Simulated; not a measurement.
# BrCo2Sb2, PBE: a self-consistent calculation at fixed positions

Program: an electronic-structure code (development build), plane waves with its own PAW datasets. The cell is a known structure type with other elements put in, then strained and with its atoms displaced. It was generated, and needn't be a real material.

## Input

Lengths are in Å, energies in eV and positions fractional. Keys for the starting density, mixing and convergence are left out.

```yaml
crystal:
  lattice:
    - [0.082408, 3.879923, 0.015267]
    - [3.956609, 0.082408, -0.065626]
    - [2.139029, 1.953361, -7.384234]
  atoms:
    - { symbol: Br, position: [0.994635, 0.998857, 0.031987] }
    - { symbol: Co, position: [0.771848, 0.35953, 0.476691] }
    - { symbol: Co, position: [0.228632, 0.728203, 0.510124] }
    - { symbol: Sb, position: [0.420713, 0.379388, 0.247035] }
    - { symbol: Sb, position: [0.622074, 0.655785, 0.756554] }
kpoints:
  mp_grid: { grid: [5, 5, 3], shift: [0.0, 0.0, 0.0] }
magnetization:
  spin_polarized: false
scf:
  occupations: { method: fermi_dirac }
  lower_state_search: "off"
hamiltonian:
  pseudopotentials: { kind: paw }
  xc: pbe
basis:
  ecutwfc: 420
```

## Result

- Free energy: -26003.0124 eV per cell, -5200.6025 eV per atom (its zero depends on the PAW datasets)
- Energy extrapolated to zero smearing: -26002.9165 eV per cell
- Valence electrons: 71
- k-points at the start of the run: 38
- Spin: not polarised

Electrons near each atom are the smooth valence density's integral over a sphere (radii in Å: Br 1.40, Co 1.39, Sb 1.40). The spheres may overlap, only waves up to 11 Å⁻¹ are summed, and the values aren't ionic charges.

| Atom | Electrons |
|---|---|
| Br 1 | 6.02 |
| Co 2 | 16.51 |
| Co 3 | 16.48 |
| Sb 4 | 13.00 |
| Sb 5 | 12.95 |

Long-wave Fourier components of the smooth valence density, as its integral over the cell times exp(-iG·r), in electrons:

| h k l | d, Å | Re | Im |
|---|---|---|---|
| 0 0 1 | 7.356 | -25.2 | -2.53 |
| 0 1 1 | 3.849 | -4.05 | -0.75 |
| 0 1 0 | 3.786 | -20.1 | 4.54 |
| 1 0 0 | 3.757 | -8.78 | 2.35 |
| 1 0 1 | 3.741 | -9.46 | 1.15 |
| 0 0 2 | 3.678 | 10.0 | 1.18 |
| 0 1 2 | 3.128 | 8.59 | -1.63 |
| 1 0 -1 | 3.054 | 6.86 | -0.33 |
| 0 1 -1 | 3.029 | 27.9 | -4.61 |
| 1 0 2 | 3.029 | 14.3 | -3.34 |
| 1 1 1 | 2.828 | -2.61 | 0.46 |
| 1 -1 0 | 2.711 | -3.90 | -6.51 |
| 1 1 2 | 2.655 | 23.6 | -4.97 |
| 1 1 0 | 2.625 | 22.3 | -5.60 |

This state isn't known to be the ground state.
